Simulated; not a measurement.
# S4Mn4Sn2, r2SCAN with spin-orbit coupling: a self-consistent calculation at fixed positions

Program: an electronic-structure code (development build), plane waves with its own PAW datasets. The cell is a known structure type with other elements put in, at an estimated volume. It was generated, and needn't be a real material.

## Input

Lengths are in Å, energies in eV and positions fractional. Keys for the starting density, mixing and convergence are left out.

```yaml
crystal:
  lattice:
    - [6.285071, 0.0, 0.0]
    - [0.0, 3.072735, 0.0]
    - [-2.405219, 0.0, 8.706569]
  atoms:
    - { symbol: S, position: [0.2783, 0.25, 0.9891] }
    - { symbol: S, position: [0.7217, 0.75, 0.0109] }
    - { symbol: Mn, position: [0.6645, 0.25, 0.4802] }
    - { symbol: Mn, position: [0.3355, 0.75, 0.5198] }
    - { symbol: Sn, position: [0.9971, 0.25, 0.3378] }
    - { symbol: Sn, position: [0.0029, 0.75, 0.6622] }
    - { symbol: S, position: [0.526, 0.25, 0.6933] }
    - { symbol: S, position: [0.474, 0.75, 0.3067] }
    - { symbol: Mn, position: [0.8943, 0.25, 0.8857] }
    - { symbol: Mn, position: [0.1057, 0.75, 0.1143] }
kpoints:
  mp_grid: { grid: [3, 6, 2], shift: [0.0, 0.5, 0.0] }
magnetization:
  noncollinear: true
  spin_orbit: true
scf:
  occupations: { method: fermi_dirac }
hamiltonian:
  pseudopotentials: { kind: paw_fr }
  xc: r2scan
basis:
  ecutwfc: 500
```

## Result

- Free energy: -31290.8969 eV per cell, -3129.0897 eV per atom (its zero depends on the PAW datasets)
- Energy extrapolated to zero smearing: -31290.7648 eV per cell
- Valence electrons: 112
- k-points at the start of the run: 12
- Spin: spinor wavefunctions, with every site's spin moment under 0.01 μB

Electrons near each atom are the smooth valence density's integral over a sphere (radii in Å: S 1.32, Mn 1.40, Sn 1.40). The spheres may overlap, only waves up to 11 Å⁻¹ are summed, and the values aren't ionic charges.

| Atom | Electrons |
|---|---|
| S 1 | 5.32 |
| S 2 | 5.32 |
| Mn 3 | 14.84 |
| Mn 4 | 14.84 |
| Sn 5 | 12.33 |
| Sn 6 | 12.33 |
| S 7 | 5.46 |
| S 8 | 5.46 |
| Mn 9 | 14.75 |
| Mn 10 | 14.75 |

Long-wave Fourier components of the smooth valence density, as its integral over the cell times exp(-iG·r), in electrons:

| h k l | d, Å | Re | Im |
|---|---|---|---|
| 0 0 1 | 8.707 | -13.4 | 0.00 |
| 1 0 0 | 6.058 | 20.0 | 0.00 |
| 1 0 -1 | 5.741 | 27.1 | 0.00 |
| 1 0 1 | 4.448 | 10.0 | 0.00 |
| 0 0 2 | 4.353 | 19.9 | 0.00 |
| 1 0 -2 | 4.089 | 4.24 | 0.00 |
| 1 0 2 | 3.159 | -29.3 | 0.00 |
| 2 0 -1 | 3.131 | 12.1 | 0.00 |
| 2 0 0 | 3.029 | 11.6 | 0.00 |
| 1 0 -3 | 2.940 | 14.3 | 0.00 |
| 0 0 3 | 2.902 | -5.36 | 0.00 |
| 0 1 1 | 2.898 | 2.21 | 0.00 |
| 0 1 -1 | 2.898 | -2.21 | 0.00 |
| 2 0 -2 | 2.870 | -6.81 | 0.00 |

A later search on this cell and these settings reached a lower state, so the state above isn't the ground state.
